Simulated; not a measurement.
# Yb2Si2O7Hg4Pt, r2SCAN: a self-consistent calculation at fixed positions

Program: an electronic-structure code (development build), plane waves with its own PAW datasets. The cell is a stack of two films. It was generated, and needn't be a real material.

## Input

Lengths are in Å, energies in eV and positions fractional. Keys for the starting density, mixing and convergence are left out.

```yaml
crystal:
  lattice:
    - [5.482527, 0.012473, 0.164538]
    - [-1.6341, -5.24988, -0.027942]
    - [0.284258, -0.037545, 9.482554]
  atoms:
    - { symbol: Yb, position: [0.454868, 0.735057, 0.455369] }
    - { symbol: Yb, position: [0.081213, 0.12912, 0.455929] }
    - { symbol: Si, position: [0.923646, 0.593595, 0.238803] }
    - { symbol: Si, position: [0.490109, 0.128318, 0.165056] }
    - { symbol: O, position: [0.701696, 0.333794, 0.187107] }
    - { symbol: O, position: [0.071758, 0.717289, 0.093224] }
    - { symbol: O, position: [0.353961, 0.023391, 0.310402] }
    - { symbol: O, position: [0.867022, 0.787136, 0.32977] }
    - { symbol: O, position: [0.279445, 0.212922, 0.060865] }
    - { symbol: O, position: [0.559963, 0.914375, 0.052251] }
    - { symbol: O, position: [0.102725, 0.47176, 0.354263] }
    - { symbol: Hg, position: [0.911235, 0.763784, 0.644255] }
    - { symbol: Hg, position: [0.196649, 0.548232, 0.840718] }
    - { symbol: Hg, position: [0.400724, 0.274021, 0.635293] }
    - { symbol: Hg, position: [0.668885, 0.040581, 0.861375] }
    - { symbol: Pt, position: [0.149699, 0.029856, 0.857446] }
kpoints:
  mp_grid: { grid: [4, 4, 2], shift: [0.5, 0.5, 0.0] }
magnetization:
  spin_polarized: false
scf:
  occupations: { method: fermi_dirac }
  lower_state_search: standard
hamiltonian:
  pseudopotentials: { kind: paw }
  xc: r2scan
basis:
  ecutwfc: 500
```

## Result

- Free energy: -100720.2396 eV per cell, -6295.0150 eV per atom (its zero depends on the PAW datasets)
- Energy extrapolated to zero smearing: -100720.0824 eV per cell
- Valence electrons: 196
- k-points at the start of the run: 16
- Spin: not polarised

Electrons near each atom are the smooth valence density's integral over a sphere (radii in Å: Yb 1.40, Si 1.40, O 0.95, Hg 1.40, Pt 1.40). The spheres may overlap, only waves up to 11 Å⁻¹ are summed, and the values aren't ionic charges.

| Atom | Electrons |
|---|---|
| Yb 1 | 22.04 |
| Yb 2 | 22.48 |
| Si 3 | 7.48 |
| Si 4 | 8.30 |
| O 5 | 6.19 |
| O 6 | 5.73 |
| O 7 | 5.95 |
| O 8 | 6.00 |
| O 9 | 5.64 |
| O 10 | 5.80 |
| O 11 | 5.81 |
| Hg 12 | 18.74 |
| Hg 13 | 18.53 |
| Hg 14 | 18.86 |
| Hg 15 | 18.81 |
| Pt 16 | 16.97 |

Long-wave Fourier components of the smooth valence density, as its integral over the cell times exp(-iG·r), in electrons:

| h k l | d, Å | Re | Im |
|---|---|---|---|
| 0 0 1 | 9.470 | -23.2 | 25.8 |
| 0 1 0 | 5.246 | 29.3 | 5.00 |
| 1 0 0 | 5.224 | 6.86 | -33.4 |
| 0 0 2 | 4.735 | 10.3 | 29.1 |
| 1 0 1 | 4.694 | 5.88 | 11.6 |
| 0 1 1 | 4.605 | 7.37 | -2.20 |
| 0 1 -1 | 4.573 | 2.12 | -13.9 |
| 1 0 -1 | 4.463 | -8.42 | 4.26 |
| 1 -1 0 | 4.422 | 16.7 | 2.76 |
| 1 -1 1 | 4.076 | -33.2 | 6.74 |
| 1 -1 -1 | 3.942 | -35.7 | -14.1 |
| 1 0 2 | 3.617 | 10.0 | -2.40 |
| 0 1 2 | 3.529 | 7.88 | 21.1 |
| 0 1 -2 | 3.501 | 17.2 | -14.5 |

This state isn't known to be the ground state.
